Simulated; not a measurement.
# Bi6O20V4Na2, PBE: a self-consistent calculation at fixed positions

Program: an electronic-structure code (development build), plane waves with its own PAW datasets. The cell is disordered. It was generated, and needn't be a real material.

## Input

Lengths are in Å, energies in eV and positions fractional. Keys for the starting density, mixing and convergence are left out.

```yaml
crystal:
  lattice:
    - [8.342116, -0.496625, 0.273222]
    - [-2.137044, 8.068379, 0.799523]
    - [-0.549282, -0.302767, 7.969372]
  atoms:
    - { symbol: Bi, position: [0.278085, 0.284262, 0.873141] }
    - { symbol: Bi, position: [0.15044, 0.880586, 0.645125] }
    - { symbol: O, position: [0.945534, 0.926255, 0.228152] }
    - { symbol: O, position: [0.412676, 0.037157, 0.339723] }
    - { symbol: Bi, position: [0.289508, 0.719105, 0.374317] }
    - { symbol: Bi, position: [0.884514, 0.517427, 0.803814] }
    - { symbol: O, position: [0.080503, 0.335855, 0.480397] }
    - { symbol: O, position: [0.931309, 0.289832, 0.136662] }
    - { symbol: O, position: [0.96832, 0.256096, 0.883643] }
    - { symbol: O, position: [0.553876, 0.201724, 0.63995] }
    - { symbol: V, position: [0.132237, 0.83572, 0.038295] }
    - { symbol: V, position: [0.777305, 0.869737, 0.667537] }
    - { symbol: O, position: [0.082469, 0.139839, 0.296794] }
    - { symbol: O, position: [0.029843, 0.52316, 0.203976] }
    - { symbol: O, position: [0.587535, 0.319048, 0.849922] }
    - { symbol: O, position: [0.998371, 0.037011, 0.867781] }
    - { symbol: O, position: [0.916668, 0.110012, 0.461299] }
    - { symbol: O, position: [0.360148, 0.18551, 0.48773] }
    - { symbol: Na, position: [0.863296, 0.641103, 0.413931] }
    - { symbol: Na, position: [0.491853, 0.932726, 0.857774] }
    - { symbol: O, position: [0.860464, 0.057385, 0.057215] }
    - { symbol: O, position: [0.497247, 0.080519, 0.118192] }
    - { symbol: O, position: [0.837265, 0.305201, 0.441707] }
    - { symbol: O, position: [0.23167, 0.65575, 0.838465] }
    - { symbol: V, position: [0.660197, 0.359536, 0.188063] }
    - { symbol: V, position: [0.311864, 0.400923, 0.241711] }
    - { symbol: Bi, position: [0.73551, 0.723323, 0.033204] }
    - { symbol: Bi, position: [0.660076, 0.930565, 0.304087] }
    - { symbol: O, position: [0.738217, 0.205727, 0.961478] }
    - { symbol: O, position: [0.768411, 0.171877, 0.726645] }
    - { symbol: O, position: [0.108609, 0.45373, 0.999446] }
    - { symbol: O, position: [0.167543, 0.953948, 0.330817] }
kpoints:
  mp_grid: { grid: [3, 3, 3], shift: [0.0, 0.0, 0.5] }
magnetization:
  spin_polarized: false
scf:
  occupations: { method: fermi_dirac }
  lower_state_search: "off"
hamiltonian:
  pseudopotentials: { kind: paw }
  xc: pbe
basis:
  ecutwfc: 420
```

## Result

- Free energy: -100272.9964 eV per cell, -3133.5311 eV per atom (its zero depends on the PAW datasets)
- Energy extrapolated to zero smearing: -100272.3348 eV per cell
- Valence electrons: 280
- k-points at the start of the run: 14
- Spin: not polarised

Electrons near each atom are the smooth valence density's integral over a sphere (radii in Å: Bi 1.40, O 0.95, V 1.40, Na 1.40). The spheres may overlap, only waves up to 11 Å⁻¹ are summed, and the values aren't ionic charges.

| Atom | Electrons |
|---|---|
| Bi 1 | 12.50 |
| Bi 2 | 12.68 |
| O 3 | 5.38 |
| O 4 | 5.32 |
| Bi 5 | 12.76 |
| Bi 6 | 12.57 |
| O 7 | 5.21 |
| O 8 | 5.24 |
| O 9 | 5.33 |
| O 10 | 5.21 |
| V 11 | 11.47 |
| V 12 | 11.57 |
| O 13 | 5.24 |
| O 14 | 5.32 |
| O 15 | 5.35 |
| O 16 | 5.35 |
| O 17 | 5.27 |
| O 18 | 5.26 |
| Na 19 | 8.30 |
| Na 20 | 8.26 |
| O 21 | 5.30 |
| O 22 | 5.36 |
| O 23 | 5.23 |
| O 24 | 5.36 |
| V 25 | 11.45 |
| V 26 | 11.45 |
| Bi 27 | 12.81 |
| Bi 28 | 12.67 |
| O 29 | 5.27 |
| O 30 | 5.25 |
| O 31 | 5.31 |
| O 32 | 5.35 |

Long-wave Fourier components of the smooth valence density, as the integral over the cell of the density times exp(-iG·r), in electrons:

| h k l | d, Å | Re | Im |
|---|---|---|---|
| 0 0 1 | 7.970 | 20.9 | -17.6 |
| 0 1 0 | 7.957 | 25.5 | -13.4 |
| 1 0 0 | 7.954 | 33.0 | 9.95 |
| 1 -1 0 | 6.756 | -15.1 | -4.97 |
| 0 1 1 | 5.837 | -12.1 | -6.51 |
| 1 0 -1 | 5.661 | 10.1 | 4.98 |
| 1 0 1 | 5.600 | -4.24 | 16.1 |
| 0 1 -1 | 5.446 | -15.7 | -10.0 |
| 1 -1 -1 | 5.336 | -8.08 | 5.37 |
| 1 -1 1 | 4.989 | 11.5 | -1.79 |
| 1 1 0 | 4.921 | -2.54 | 14.6 |
| 1 1 1 | 4.256 | -2.42 | 2.35 |
| 1 1 -1 | 4.121 | -0.71 | 5.93 |
| 1 -2 0 | 4.096 | -1.24 | 4.41 |

This state isn't known to be the ground state.
